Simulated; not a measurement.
# Si2Br2Y, r2SCAN: a self-consistent calculation at fixed positions

Program: an electronic-structure code (development build), plane waves with its own PAW datasets. The cell is a known structure type with other elements put in, then strained and with its atoms displaced. It was generated, and needn't be a real material.

## Input

Lengths are in Å, energies in eV and positions fractional. Keys for the starting density, mixing and convergence are left out.

```yaml
crystal:
  lattice:
    - [-0.00691, 4.319834, 0.004719]
    - [4.288272, -0.00691, -0.025477]
    - [2.174628, 2.150174, -5.775798]
  atoms:
    - { symbol: Si, position: [0.354574, 0.362227, 0.254058] }
    - { symbol: Si, position: [0.606211, 0.629562, 0.747641] }
    - { symbol: Br, position: [0.72117, 0.218745, 0.513962] }
    - { symbol: Br, position: [0.215883, 0.747242, 0.515138] }
    - { symbol: "Y", position: [0.017315, 0.995228, 0.012521] }
kpoints:
  mp_grid: { grid: [5, 5, 3], shift: [0.5, 0.5, 0.0] }
magnetization:
  spin_polarized: false
scf:
  occupations: { method: fermi_dirac, width: 0.0211 }
  lower_state_search: "off"
hamiltonian:
  pseudopotentials: { kind: paw }
  xc: r2scan
basis:
  ecutwfc: 500
```

## Result

- Free energy: -10720.2163 eV per cell, -2144.0433 eV per atom (its zero depends on the PAW datasets)
- Energy extrapolated to zero smearing: -10720.2135 eV per cell
- Valence electrons: 33
- k-points at the start of the run: 38
- Spin: not polarised

Electrons near each atom are the smooth valence density's integral over a sphere (radii in Å: Si 1.40, Br 1.40, Y 1.40). The spheres may overlap, only waves up to 11 Å⁻¹ are summed, and the values aren't ionic charges.

| Atom | Electrons |
|---|---|
| Si 1 | 3.15 |
| Si 2 | 3.25 |
| Br 3 | 6.35 |
| Br 4 | 6.35 |
| Y 5 | 8.66 |

Long-wave Fourier components of the smooth valence density, as its integral over the cell times exp(-iG·r), in electrons:

| h k l | d, Å | Re | Im |
|---|---|---|---|
| 0 0 1 | 5.765 | -2.30 | 0.28 |
| 1 0 0 | 4.048 | 4.10 | -1.10 |
| 1 0 1 | 4.042 | 3.79 | -1.62 |
| 0 1 1 | 4.035 | 3.09 | -0.40 |
| 0 1 0 | 4.004 | 4.84 | 0.20 |
| 1 -1 0 | 3.048 | 1.42 | -1.02 |
| 1 1 1 | 3.038 | 1.47 | -1.72 |
| 0 0 2 | 2.883 | 8.47 | -1.83 |
| 0 1 2 | 2.879 | 6.58 | -0.63 |
| 1 0 -1 | 2.874 | 6.07 | -0.02 |
| 1 0 2 | 2.868 | 6.03 | -1.13 |
| 0 1 -1 | 2.845 | 5.71 | 0.48 |
| 1 -1 -1 | 2.706 | 9.06 | 0.56 |
| 1 1 2 | 2.696 | 8.91 | -0.46 |

This state isn't known to be the ground state.
